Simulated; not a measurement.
# LuO6SbBa2, r2SCAN: a self-consistent calculation at fixed positions

Program: an electronic-structure code (development build), plane waves with its own PAW datasets. The cell is a known structure type with other elements put in, at an estimated volume. It was generated, and needn't be a real material.

## Input

Lengths are in Å, energies in eV and positions fractional. Keys for the starting density, mixing and convergence are left out.

```yaml
crystal:
  lattice:
    - [0.0, 4.257915, 4.257915]
    - [4.257915, 0.0, 4.257915]
    - [4.257915, 4.257915, 0.0]
  atoms:
    - { symbol: Lu, position: [0.0, 0.0, 0.0] }
    - { symbol: O, position: [0.7369, 0.2631, 0.2631] }
    - { symbol: O, position: [0.2631, 0.7369, 0.2631] }
    - { symbol: O, position: [0.2631, 0.7369, 0.7369] }
    - { symbol: O, position: [0.7369, 0.2631, 0.7369] }
    - { symbol: O, position: [0.2631, 0.2631, 0.7369] }
    - { symbol: O, position: [0.7369, 0.7369, 0.2631] }
    - { symbol: Sb, position: [0.5, 0.5, 0.5] }
    - { symbol: Ba, position: [0.25, 0.25, 0.25] }
    - { symbol: Ba, position: [0.75, 0.75, 0.75] }
kpoints:
  mp_grid: { grid: [4, 4, 4], shift: [0.0, 0.0, 0.0] }
magnetization:
  spin_polarized: false
scf:
  occupations: { method: tetrahedron }
  lower_state_search: "off"
hamiltonian:
  pseudopotentials: { kind: paw }
  xc: r2scan
basis:
  ecutwfc: 500
```

## Result

- Free energy: -36597.0304 eV per cell, -3659.7030 eV per atom (its zero depends on the PAW datasets)
- Valence electrons: 96
- k-points at the start of the run: 8
- Spin: not polarised

Electrons near each atom are the smooth valence density's integral over a sphere (radii in Å: Lu 1.40, O 0.95, Sb 1.40, Ba 1.40). The spheres may overlap, only waves up to 11 Å⁻¹ are summed, and the values aren't ionic charges.

| Atom | Electrons |
|---|---|
| Lu 1 | 23.03 |
| O 2 | 5.73 |
| O 3 | 5.73 |
| O 4 | 5.73 |
| O 5 | 5.73 |
| O 6 | 5.73 |
| O 7 | 5.73 |
| Sb 8 | 13.72 |
| Ba 9 | 7.34 |
| Ba 10 | 7.34 |

Long-wave Fourier components of the smooth valence density, as its integral over the cell times exp(-iG·r), in electrons:

| h k l | d, Å | Re | Im |
|---|---|---|---|
| 0 0 1 | 4.917 | 6.72 | 0.00 |
| 0 1 0 | 4.917 | 6.72 | 0.00 |
| 1 0 0 | 4.917 | 6.72 | 0.00 |
| 1 1 1 | 4.917 | 6.72 | 0.00 |
| 0 1 1 | 4.258 | 30.7 | 0.00 |
| 1 0 1 | 4.258 | 30.7 | 0.00 |
| 1 1 0 | 4.258 | 30.7 | 0.00 |
| 0 1 -1 | 3.011 | 23.8 | 0.00 |
| 1 0 -1 | 3.011 | 23.8 | 0.00 |
| 1 1 2 | 3.011 | 23.8 | 0.00 |
| 1 2 1 | 3.011 | 23.8 | 0.00 |
| 1 -1 0 | 3.011 | 23.8 | 0.00 |
| 2 1 1 | 3.011 | 23.8 | 0.00 |
| 0 1 2 | 2.568 | 8.61 | 0.00 |

This state isn't known to be the ground state.
